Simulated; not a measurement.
# HfIr4Sn, a composed functional: a self-consistent calculation at fixed positions

Program: an electronic-structure code (development build), plane waves with its own PAW datasets. The cell is a known structure type with other elements put in, at an estimated volume. It was generated, and needn't be a real material.

## Input

Lengths are in Å, energies in eV and positions fractional. Keys for the starting density, mixing and convergence are left out.

```yaml
crystal:
  lattice:
    - [0.0, 3.65982907, 3.65982907]
    - [3.65982907, 0.0, 3.65982907]
    - [3.65982907, 3.65982907, 0.0]
  atoms:
    - { symbol: Hf, position: [0.0, 0.0, 0.0], spin: 0.0 }
    - { symbol: Ir, position: [0.623, 0.623, 0.623], spin: 1.0 }
    - { symbol: Ir, position: [0.131, 0.623, 0.623], spin: 1.0 }
    - { symbol: Ir, position: [0.623, 0.623, 0.131], spin: 1.0 }
    - { symbol: Ir, position: [0.623, 0.131, 0.623], spin: 1.0 }
    - { symbol: Sn, position: [0.25, 0.25, 0.25], spin: 0.0 }
kpoints:
  mp_grid: { grid: [3, 3, 3], shift: [0, 0, 0] }
magnetization:
  spin_polarized: true
scf:
  occupations: { method: fermi_dirac, width: 0.0209 }
hamiltonian:
  pseudopotentials: { kind: paw }
  xc: { preset: r2scan0, exx: 0.219 }
basis:
  ecutwfc: 500
```

## Result

The hybrid ran on the mesh above. Its free energy and density were then corrected to a 4×4×4 mesh, by adding the change that an r2SCAN run showed between the two meshes.

- Free energy: -69550.5164 eV per cell, -11591.7527 eV per atom (its zero depends on the PAW datasets)
- Valence electrons: 108
- k-points at the start of the run: 4
- Spin: collinear, with every site's spin moment under 0.01 μB

Electrons near each atom are the smooth valence density's integral over a sphere (radii in Å: Hf 1.40, Ir 1.40, Sn 1.40). The spheres may overlap, only waves up to 11 Å⁻¹ are summed, and the values aren't ionic charges.

| Atom | Electrons |
|---|---|
| Hf 1 | 23.79 |
| Ir 2 | 16.39 |
| Ir 3 | 16.39 |
| Ir 4 | 16.39 |
| Ir 5 | 16.39 |
| Sn 6 | 12.23 |

Long-wave Fourier components of the smooth valence density, as its integral over the cell times exp(-iG·r), in electrons:

| h k l | d, Å | Re | Im |
|---|---|---|---|
| 0 0 1 | 4.226 | 1.83 | 7.25 |
| 0 1 0 | 4.226 | 1.83 | 7.25 |
| 1 0 0 | 4.226 | 1.83 | 7.25 |
| 1 1 1 | 4.226 | 1.83 | -7.25 |
| 0 1 1 | 3.660 | 11.2 | 0.00 |
| 1 0 1 | 3.660 | 11.2 | 0.00 |
| 1 1 0 | 3.660 | 11.2 | 0.00 |
| 0 1 -1 | 2.588 | 22.5 | 0.00 |
| 1 0 -1 | 2.588 | 22.5 | 0.00 |
| 1 1 2 | 2.588 | 22.5 | 0.00 |
| 1 -1 0 | 2.588 | 22.5 | 0.00 |
| 1 2 1 | 2.588 | 22.5 | 0.00 |
| 2 1 1 | 2.588 | 22.5 | 0.00 |
| 0 1 2 | 2.207 | 22.8 | 15.6 |

This state isn't known to be the ground state.
